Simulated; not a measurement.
# Tl8K8O7, r2SCAN: a self-consistent calculation at fixed positions

Program: an electronic-structure code (development build), plane waves with its own PAW datasets. The cell is a crystal's, with a point defect. It was generated, and needn't be a real material.

## Input

Lengths are in Å, energies in eV and positions fractional. Keys for the starting density, mixing and convergence are left out.

```yaml
crystal:
  lattice:
    - [4.463732, 1.816986, 5.971879]
    - [6.352967, -9.034503, -0.150394]
    - [1.837969, 3.567273, -6.047539]
  atoms:
    - { symbol: Tl, position: [0.496651, 0.228262, 0.345257] }
    - { symbol: Tl, position: [0.992206, 0.737342, 0.83442] }
    - { symbol: Tl, position: [0.240222, 0.491507, 0.080685] }
    - { symbol: Tl, position: [0.741638, 0.984128, 0.59472] }
    - { symbol: Tl, position: [0.253033, 0.013813, 0.415429] }
    - { symbol: Tl, position: [0.760103, 0.511634, 0.912788] }
    - { symbol: Tl, position: [0.01182, 0.258865, 0.16464] }
    - { symbol: Tl, position: [0.507537, 0.771621, 0.644291] }
    - { symbol: K, position: [0.237065, 0.006811, 0.892875] }
    - { symbol: K, position: [0.751278, 0.50738, 0.414863] }
    - { symbol: K, position: [0.993944, 0.26435, 0.658253] }
    - { symbol: K, position: [0.493762, 0.762366, 0.149657] }
    - { symbol: K, position: [0.493049, 0.236192, 0.843029] }
    - { symbol: K, position: [0.000168, 0.746712, 0.345872] }
    - { symbol: K, position: [0.259076, 0.486675, 0.597111] }
    - { symbol: K, position: [0.749261, 0.986485, 0.090804] }
    - { symbol: O, position: [0.504495, 0.993338, 0.262071] }
    - { symbol: O, position: [0.002952, 0.503132, 0.762281] }
    - { symbol: O, position: [0.756925, 0.74853, 0.510585] }
    - { symbol: O, position: [0.257411, 0.254444, 0.502643] }
    - { symbol: O, position: [0.752113, 0.747302, 0.989726] }
    - { symbol: O, position: [0.00714, 0.496741, 0.244878] }
    - { symbol: O, position: [0.496846, 0.996628, 0.738096] }
kpoints:
  mp_grid: { grid: [3, 2, 3], shift: [0.0, 0.5, 0.5] }
magnetization:
  spin_polarized: false
scf:
  occupations: { method: fermi_dirac }
  lower_state_search: "off"
hamiltonian:
  pseudopotentials: { kind: paw }
  xc: r2scan
basis:
  ecutwfc: 500
```

## Result

- Free energy: -107992.5273 eV per cell, -4695.3273 eV per atom (its zero depends on the PAW datasets)
- Energy extrapolated to zero smearing: -107992.5181 eV per cell
- Valence electrons: 218
- k-points at the start of the run: 9
- Spin: not polarised

Electrons near each atom are the smooth valence density's integral over a sphere (radii in Å: Tl 1.40, K 1.40, O 0.95). The spheres may overlap, only waves up to 11 Å⁻¹ are summed, and the values aren't ionic charges.

| Atom | Electrons |
|---|---|
| Tl 1 | 11.25 |
| Tl 2 | 11.26 |
| Tl 3 | 11.26 |
| Tl 4 | 11.26 |
| Tl 5 | 11.24 |
| Tl 6 | 11.23 |
| Tl 7 | 11.25 |
| Tl 8 | 11.26 |
| K 9 | 7.87 |
| K 10 | 7.90 |
| K 11 | 7.89 |
| K 12 | 7.91 |
| K 13 | 7.91 |
| K 14 | 7.90 |
| K 15 | 7.92 |
| K 16 | 7.91 |
| O 17 | 5.57 |
| O 18 | 5.59 |
| O 19 | 5.58 |
| O 20 | 5.57 |
| O 21 | 5.56 |
| O 22 | 5.55 |
| O 23 | 5.60 |

Long-wave Fourier components of the smooth valence density, as its integral over the cell times exp(-iG·r), in electrons:

| h k l | d, Å | Re | Im |
|---|---|---|---|
| 0 1 0 | 10.700 | 1.67 | 6.75 |
| 1 0 0 | 7.077 | 0.86 | 5.20 |
| 0 0 1 | 6.545 | -7.56 | 2.67 |
| 0 1 -1 | 6.202 | -2.11 | 6.07 |
| 1 0 -1 | 6.035 | 19.3 | 4.85 |
| 1 1 0 | 6.016 | -54.8 | 0.69 |
| 1 1 -1 | 5.867 | 7.48 | 2.28 |
| 1 -1 0 | 5.797 | -6.17 | 0.19 |
| 0 2 0 | 5.350 | 5.94 | 2.15 |
| 0 1 1 | 5.119 | -25.8 | 5.30 |
| 1 -1 -1 | 4.804 | -6.75 | 0.48 |
| 0 2 -1 | 4.657 | 7.81 | -2.91 |
| 1 2 -1 | 4.559 | -1.39 | -5.19 |
| 1 2 0 | 4.353 | -0.38 | -5.70 |

This state isn't known to be the ground state.
